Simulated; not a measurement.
# Te6ZrSb2, a composed functional: a self-consistent calculation at fixed positions

Program: an electronic-structure code (development build), plane waves with its own PAW datasets. The cell is a known structure type with other elements put in, then strained and with its atoms displaced. It was generated, and needn't be a real material.

## Input

Lengths are in Å, energies in eV and positions fractional. Keys for the starting density, mixing and convergence are left out.

```yaml
crystal:
  lattice:
    - [-0.000505, 5.218168, -0.001421]
    - [8.791181, -2.609935, 0.000819]
    - [1.639894, 0.001611, -6.497908]
  atoms:
    - { symbol: Te, position: [0.452219, 0.809756, 0.846974] }
    - { symbol: Te, position: [0.576565, 0.189993, 0.119543] }
    - { symbol: Te, position: [0.675461, 0.356696, 0.607924] }
    - { symbol: Te, position: [0.346247, 0.604553, 0.412002] }
    - { symbol: Zr, position: [0.518171, 0.986893, 0.486399] }
    - { symbol: Te, position: [0.932378, 0.86196, 0.369534] }
    - { symbol: Te, position: [0.102922, 0.125331, 0.640067] }
    - { symbol: Sb, position: [0.789064, 0.590215, 0.250792] }
    - { symbol: Sb, position: [0.183574, 0.394636, 0.758975] }
kpoints:
  mp_grid: { grid: [3, 1, 2], shift: [0, 0, 0] }
magnetization:
  spin_polarized: false
scf:
  occupations: { method: fermi_dirac }
hamiltonian:
  pseudopotentials: { kind: paw }
  xc:
    exchange: pbe
    correlation: pbe
    exx: { coeff: 0.473, omega: 0.158 }
basis:
  ecutwfc: 420
```

## Result

The hybrid ran on the mesh above. Its free energy and density were then corrected to a 4×2×3 mesh, by adding the change that a PBE run showed between the two meshes.

- Free energy: -59101.5992 eV per cell, -6566.8444 eV per atom (its zero depends on the PAW datasets)
- Valence electrons: 138
- k-points at the start of the run: 4
- Spin: not polarised

Electrons near each atom are the smooth valence density's integral over a sphere (radii in Å: Te 1.40, Zr 1.40, Sb 1.40). The spheres may overlap, only waves up to 11 Å⁻¹ are summed, and the values aren't ionic charges.

| Atom | Electrons |
|---|---|
| Te 1 | 14.18 |
| Te 2 | 14.13 |
| Te 3 | 14.16 |
| Te 4 | 14.29 |
| Zr 5 | 9.93 |
| Te 6 | 14.16 |
| Te 7 | 14.12 |
| Sb 8 | 13.11 |
| Sb 9 | 13.12 |

Long-wave Fourier components of the smooth valence density, as its integral over the cell times exp(-iG·r), in electrons:

| h k l | d, Å | Re | Im |
|---|---|---|---|
| 0 1 0 | 8.524 | -1.67 | -1.93 |
| 0 0 1 | 6.498 | -31.9 | 3.02 |
| 0 1 1 | 5.912 | 21.6 | -1.11 |
| 1 -1 0 | 4.990 | -1.55 | 1.12 |
| 1 0 0 | 4.989 | -15.9 | 2.24 |
| 0 1 -1 | 4.648 | -18.9 | -4.55 |
| 0 2 0 | 4.262 | -3.93 | 1.94 |
| 1 0 1 | 4.103 | 14.9 | 1.61 |
| 1 -1 -1 | 4.101 | 12.4 | 1.04 |
| 0 2 1 | 4.047 | -45.3 | -7.20 |
| 1 -2 0 | 3.844 | 13.7 | -6.40 |
| 1 1 0 | 3.843 | 2.43 | -1.25 |
| 1 -1 1 | 3.828 | -37.4 | -2.14 |
| 1 0 -1 | 3.826 | -32.9 | 1.87 |

This state isn't known to be the ground state.
